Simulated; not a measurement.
# N2Ti2I2Cl, r2SCAN: a self-consistent calculation at fixed positions

Program: an electronic-structure code (development build), plane waves with its own PAW datasets. The cell is a crystal's, with a point defect. It was generated, and needn't be a real material.

## Input

Lengths are in Å, energies in eV and positions fractional. Keys for the starting density, mixing and convergence are left out.

```yaml
crystal:
  lattice:
    - [4.215738, -0.044837, -0.057151]
    - [-0.039991, 3.759983, -0.06914]
    - [-0.129861, -0.176145, 9.691471]
  atoms:
    - { symbol: "N", position: [0.994956, 0.013054, 0.950844] }
    - { symbol: "N", position: [0.506021, 0.532726, 0.040118] }
    - { symbol: Ti, position: [0.011374, 0.491661, 0.077815] }
    - { symbol: Ti, position: [0.484502, 0.967241, 0.917506] }
    - { symbol: I, position: [0.032043, 0.018013, 0.327676] }
    - { symbol: I, position: [0.499326, 0.466607, 0.695875] }
    - { symbol: Cl, position: [0.002595, 0.888792, 0.717965] }
kpoints:
  mp_grid: { grid: [4, 5, 2], shift: [0.5, 0.0, 0.0] }
magnetization:
  spin_polarized: false
scf:
  occupations: { method: fermi_dirac, width: 0.0175 }
  lower_state_search: "off"
hamiltonian:
  pseudopotentials: { kind: paw }
  xc: r2scan
basis:
  ecutwfc: 500
```

## Result

- Free energy: -21921.7625 eV per cell, -3131.6804 eV per atom (its zero depends on the PAW datasets)
- Energy extrapolated to zero smearing: -21921.7601 eV per cell
- Valence electrons: 75
- k-points at the start of the run: 20
- Spin: not polarised

Electrons near each atom are the smooth valence density's integral over a sphere (radii in Å: N 1.02, Ti 1.40, I 1.40, Cl 1.28). The spheres may overlap, only waves up to 11 Å⁻¹ are summed, and the values aren't ionic charges.

| Atom | Electrons |
|---|---|
| N 1 | 4.80 |
| N 2 | 4.79 |
| Ti 3 | 10.72 |
| Ti 4 | 10.94 |
| I 5 | 15.06 |
| I 6 | 15.14 |
| Cl 7 | 6.30 |

Long-wave Fourier components of the smooth valence density, as its integral over the cell times exp(-iG·r), in electrons:

| h k l | d, Å | Re | Im |
|---|---|---|---|
| 0 0 1 | 9.684 | 14.8 | 7.80 |
| 0 0 2 | 4.842 | -5.58 | 1.48 |
| 1 0 0 | 4.214 | 4.64 | -3.88 |
| 1 0 -1 | 3.903 | -0.53 | 23.6 |
| 1 0 1 | 3.825 | -4.29 | -23.0 |
| 0 1 0 | 3.757 | 3.67 | 0.81 |
| 0 1 -1 | 3.547 | -0.24 | 10.1 |
| 0 1 1 | 3.460 | -4.69 | -5.27 |
| 0 0 3 | 3.228 | 27.8 | -7.09 |
| 1 0 -2 | 3.223 | -2.76 | -4.18 |
| 1 0 2 | 3.136 | 1.04 | 5.67 |
| 0 1 -2 | 3.023 | -0.49 | -28.0 |
| 0 1 2 | 2.917 | -1.50 | 29.4 |
| 1 -1 0 | 2.836 | 14.4 | -2.36 |

This state isn't known to be the ground state.
